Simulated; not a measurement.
# Cr4S6, r2SCAN: a self-consistent calculation at fixed positions

Program: an electronic-structure code (development build), plane waves with its own PAW datasets. The cell is a known structure type with other elements put in, at an estimated volume. It was generated, and needn't be a real material.

## Input

Lengths are in Å, energies in eV and positions fractional. Keys for the starting density, mixing and convergence are left out.

```yaml
crystal:
  lattice:
    - [5.959438, 0.0, 0.0]
    - [-2.979719, 1.720342, 5.492218]
    - [2.979719, -5.161025, 0.0]
  atoms:
    - { symbol: Cr, position: [0.33, 0.99, 0.33] }
    - { symbol: Cr, position: [0.67, 0.01, 0.67] }
    - { symbol: Cr, position: [0.0, 0.0, 0.0] }
    - { symbol: S, position: [0.588, 0.753, 0.252] }
    - { symbol: S, position: [0.252, 0.753, 0.913] }
    - { symbol: S, position: [0.913, 0.753, 0.588] }
    - { symbol: S, position: [0.412, 0.247, 0.748] }
    - { symbol: S, position: [0.748, 0.247, 0.087] }
    - { symbol: S, position: [0.087, 0.247, 0.412] }
    - { symbol: Cr, position: [0.5, 0.5, 0.5] }
kpoints:
  mp_grid: { grid: [4, 4, 4], shift: [0.0, 0.5, 0.0] }
magnetization:
  spin_polarized: false
scf:
  occupations: { method: fermi_dirac }
  lower_state_search: "off"
hamiltonian:
  pseudopotentials: { kind: paw }
  xc: r2scan
basis:
  ecutwfc: 500
```

## Result

- Free energy: -18969.6386 eV per cell, -1896.9639 eV per atom (its zero depends on the PAW datasets)
- Energy extrapolated to zero smearing: -18969.3512 eV per cell
- Valence electrons: 92
- k-points at the start of the run: 12
- Spin: not polarised

Electrons near each atom are the smooth valence density's integral over a sphere (radii in Å: Cr 1.40, S 1.32). The spheres may overlap, only waves up to 11 Å⁻¹ are summed, and the values aren't ionic charges.

| Atom | Electrons |
|---|---|
| Cr 1 | 13.47 |
| Cr 2 | 13.47 |
| Cr 3 | 13.45 |
| S 4 | 5.42 |
| S 5 | 5.42 |
| S 6 | 5.42 |
| S 7 | 5.42 |
| S 8 | 5.42 |
| S 9 | 5.42 |
| Cr 10 | 13.50 |

Long-wave Fourier components of the smooth valence density, as its integral over the cell times exp(-iG·r), in electrons:

| h k l | d, Å | Re | Im |
|---|---|---|---|
| 0 1 0 | 5.492 | 24.7 | 0.00 |
| 0 0 1 | 4.925 | -11.4 | 0.00 |
| 1 0 0 | 4.925 | -11.4 | 0.00 |
| 1 -1 1 | 4.925 | -11.4 | 0.00 |
| 0 1 -1 | 4.374 | 10.8 | 0.00 |
| 1 0 1 | 4.374 | 10.8 | 0.00 |
| 1 -1 0 | 4.374 | 10.8 | 0.00 |
| 0 1 1 | 3.220 | 10.9 | 0.00 |
| 1 1 0 | 3.220 | 10.9 | 0.00 |
| 1 -2 1 | 3.220 | 10.9 | 0.00 |
| 1 0 -1 | 2.980 | 29.5 | 0.00 |
| 1 -1 2 | 2.980 | 29.5 | 0.00 |
| 2 -1 1 | 2.980 | 29.5 | 0.00 |
| 1 1 1 | 2.777 | -10.3 | 0.00 |

This state isn't known to be the ground state.
